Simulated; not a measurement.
# Pb4Ga4H8, r2SCAN: a self-consistent calculation at fixed positions

Program: an electronic-structure code (development build), plane waves with its own PAW datasets. The cell is a known structure type with other elements put in, at an estimated volume. It was generated, and needn't be a real material.

## Input

Lengths are in Å, energies in eV and positions fractional. Keys for the starting density, mixing and convergence are left out.

```yaml
crystal:
  lattice:
    - [7.0589, 0.0, 0.0]
    - [0.0, 4.246363, 0.0]
    - [0.0, 0.0, 9.041066]
  atoms:
    - { symbol: Pb, position: [0.3828, 0.25, 0.1734] }
    - { symbol: Pb, position: [0.1172, 0.75, 0.6734] }
    - { symbol: Pb, position: [0.8828, 0.25, 0.3266] }
    - { symbol: Pb, position: [0.6172, 0.75, 0.8266] }
    - { symbol: Ga, position: [0.4365, 0.25, 0.5351] }
    - { symbol: Ga, position: [0.0635, 0.75, 0.0351] }
    - { symbol: Ga, position: [0.9365, 0.25, 0.9649] }
    - { symbol: Ga, position: [0.5635, 0.75, 0.4649] }
    - { symbol: H, position: [0.2229, 0.25, 0.4822] }
    - { symbol: H, position: [0.2771, 0.75, 0.9822] }
    - { symbol: H, position: [0.7229, 0.25, 0.0178] }
    - { symbol: H, position: [0.7771, 0.75, 0.5178] }
    - { symbol: H, position: [0.1044, 0.75, 0.2056] }
    - { symbol: H, position: [0.3956, 0.25, 0.7056] }
    - { symbol: H, position: [0.6044, 0.75, 0.2944] }
    - { symbol: H, position: [0.8956, 0.25, 0.7944] }
kpoints:
  mp_grid: { grid: [3, 4, 2], shift: [0.5, 0.5, 0.5] }
magnetization:
  spin_polarized: false
scf:
  occupations: { method: fermi_dirac }
  lower_state_search: "off"
hamiltonian:
  pseudopotentials: { kind: paw }
  xc: r2scan
basis:
  ecutwfc: 500
```

## Result

- Free energy: -62965.5341 eV per cell, -3935.3459 eV per atom (its zero depends on the PAW datasets)
- Energy extrapolated to zero smearing: -62965.4164 eV per cell
- Valence electrons: 116
- k-points at the start of the run: 4
- Spin: not polarised

Electrons near each atom are the smooth valence density's integral over a sphere (radii in Å: Pb 1.40, Ga 1.40, H 0.66). The spheres may overlap, only waves up to 11 Å⁻¹ are summed, and the values aren't ionic charges.

| Atom | Electrons |
|---|---|
| Pb 1 | 11.81 |
| Pb 2 | 11.81 |
| Pb 3 | 11.81 |
| Pb 4 | 11.81 |
| Ga 5 | 12.54 |
| Ga 6 | 12.54 |
| Ga 7 | 12.54 |
| Ga 8 | 12.54 |
| H 9 | 0.66 |
| H 10 | 0.66 |
| H 11 | 0.66 |
| H 12 | 0.66 |
| H 13 | 0.67 |
| H 14 | 0.67 |
| H 15 | 0.67 |
| H 16 | 0.67 |

Long-wave Fourier components of the smooth valence density, as its integral over the cell times exp(-iG·r), in electrons:

| h k l | d, Å | Re | Im |
|---|---|---|---|
| 1 0 1 | 5.564 | 26.1 | 0.00 |
| 1 0 -1 | 5.564 | 26.1 | 0.00 |
| 0 0 2 | 4.521 | 16.6 | 0.00 |
| 0 1 1 | 3.844 | -21.0 | 0.00 |
| 0 1 -1 | 3.844 | 21.0 | 0.00 |
| 1 0 2 | 3.807 | -27.1 | 0.00 |
| 1 0 -2 | 3.807 | 27.1 | 0.00 |
| 2 0 0 | 3.529 | 28.8 | 0.00 |
| 1 1 1 | 3.376 | 7.83 | 0.00 |
| 1 1 -1 | 3.376 | 7.83 | 0.00 |
| 1 -1 1 | 3.376 | -7.83 | 0.00 |
| 1 -1 -1 | 3.376 | -7.83 | 0.00 |
| 2 0 1 | 3.288 | 19.6 | 0.00 |
| 2 0 -1 | 3.288 | -19.6 | 0.00 |

This state isn't known to be the ground state.
